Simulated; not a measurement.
# Hg4La4Cs4Se12, a composed functional: a self-consistent calculation at fixed positions

Program: an electronic-structure code (development build), plane waves with its own PAW datasets. The cell is disordered. It was generated, and needn't be a real material.

## Input

Lengths are in Å, energies in eV and positions fractional. Keys for the starting density, mixing and convergence are left out.

```yaml
crystal:
  lattice:
    - [10.157137, 0.203592, 1.023664]
    - [-1.791577, 9.210353, -2.150637]
    - [0.4459, 0.006709, 9.419449]
  atoms:
    - { symbol: Hg, position: [0.949646, 0.917473, 0.827376] }
    - { symbol: Hg, position: [0.805647, 0.161643, 0.941364] }
    - { symbol: Hg, position: [0.961557, 0.052854, 0.465901] }
    - { symbol: Hg, position: [0.613718, 0.683784, 0.357239] }
    - { symbol: La, position: [0.875998, 0.658296, 0.528772] }
    - { symbol: La, position: [0.987737, 0.357933, 0.208845] }
    - { symbol: La, position: [0.207536, 0.019793, 0.037568] }
    - { symbol: La, position: [0.220957, 0.903864, 0.515141] }
    - { symbol: Cs, position: [0.290415, 0.444799, 0.472459] }
    - { symbol: Cs, position: [0.587934, 0.975845, 0.668336] }
    - { symbol: Cs, position: [0.578717, 0.435953, 0.773813] }
    - { symbol: Cs, position: [0.541979, 0.042428, 0.237036] }
    - { symbol: Se, position: [0.971857, 0.359631, 0.696576] }
    - { symbol: Se, position: [0.738679, 0.485032, 0.09859] }
    - { symbol: Se, position: [0.493037, 0.666735, 0.104676] }
    - { symbol: Se, position: [0.345797, 0.367825, 0.081115] }
    - { symbol: Se, position: [0.881065, 0.998903, 0.134847] }
    - { symbol: Se, position: [0.288754, 0.748706, 0.770259] }
    - { symbol: Se, position: [0.005196, 0.589473, 0.991103] }
    - { symbol: Se, position: [0.239389, 0.489322, 0.861349] }
    - { symbol: Se, position: [0.997699, 0.80916, 0.237563] }
    - { symbol: Se, position: [0.086939, 0.219898, 0.860372] }
    - { symbol: Se, position: [0.788421, 0.25288, 0.489173] }
    - { symbol: Se, position: [0.634612, 0.408193, 0.388865] }
kpoints:
  mp_grid: { grid: [2, 2, 2], shift: [0.5, 0.0, 0.0] }
magnetization:
  spin_polarized: false
scf:
  occupations: { method: fermi_dirac }
  lower_state_search: "off"
hamiltonian:
  pseudopotentials: { kind: paw }
  xc: { exchange: r2scan, correlation: pbe }
basis:
  ecutwfc: 500
```

## Result

- Free energy: -168842.4358 eV per cell, -7035.1015 eV per atom (its zero depends on the PAW datasets)
- Energy extrapolated to zero smearing: -168842.1661 eV per cell
- Valence electrons: 352
- k-points at the start of the run: 4
- Spin: not polarised

Electrons near each atom are the smooth valence density's integral over a sphere (radii in Å: Hg 1.40, La 1.40, Cs 1.40, Se 1.40). The spheres may overlap, only waves up to 11 Å⁻¹ are summed, and the values aren't ionic charges.

| Atom | Electrons |
|---|---|
| Hg 1 | 18.56 |
| Hg 2 | 18.57 |
| Hg 3 | 18.53 |
| Hg 4 | 18.56 |
| La 5 | 8.06 |
| La 6 | 8.03 |
| La 7 | 8.03 |
| La 8 | 8.08 |
| Cs 9 | 6.70 |
| Cs 10 | 6.71 |
| Cs 11 | 6.70 |
| Cs 12 | 6.69 |
| Se 13 | 14.80 |
| Se 14 | 14.79 |
| Se 15 | 14.84 |
| Se 16 | 14.83 |
| Se 17 | 14.96 |
| Se 18 | 14.93 |
| Se 19 | 14.73 |
| Se 20 | 14.77 |
| Se 21 | 14.87 |
| Se 22 | 14.93 |
| Se 23 | 14.93 |
| Se 24 | 14.96 |

Long-wave Fourier components of the smooth valence density, as its integral over the cell times exp(-iG·r), in electrons:

| h k l | d, Å | Re | Im |
|---|---|---|---|
| 1 0 0 | 9.969 | 62.2 | 35.0 |
| 0 1 0 | 9.244 | -17.5 | -10.4 |
| 0 0 1 | 9.120 | 33.6 | -8.10 |
| 1 -1 0 | 7.396 | 27.1 | 32.2 |
| 0 1 -1 | 7.302 | -29.7 | -10.7 |
| 1 0 1 | 7.125 | 54.7 | 5.30 |
| 1 -1 1 | 6.601 | -22.8 | -18.4 |
| 1 0 -1 | 6.393 | -23.1 | -56.6 |
| 1 1 0 | 6.293 | 69.4 | -12.2 |
| 0 1 1 | 5.903 | 4.62 | 4.85 |
| 1 1 -1 | 5.369 | -3.15 | 25.1 |
| 1 -1 -1 | 5.153 | 39.1 | 53.0 |
| 1 1 1 | 5.009 | -17.5 | 25.9 |
| 2 0 0 | 4.984 | 21.1 | 18.8 |

This state isn't known to be the ground state.
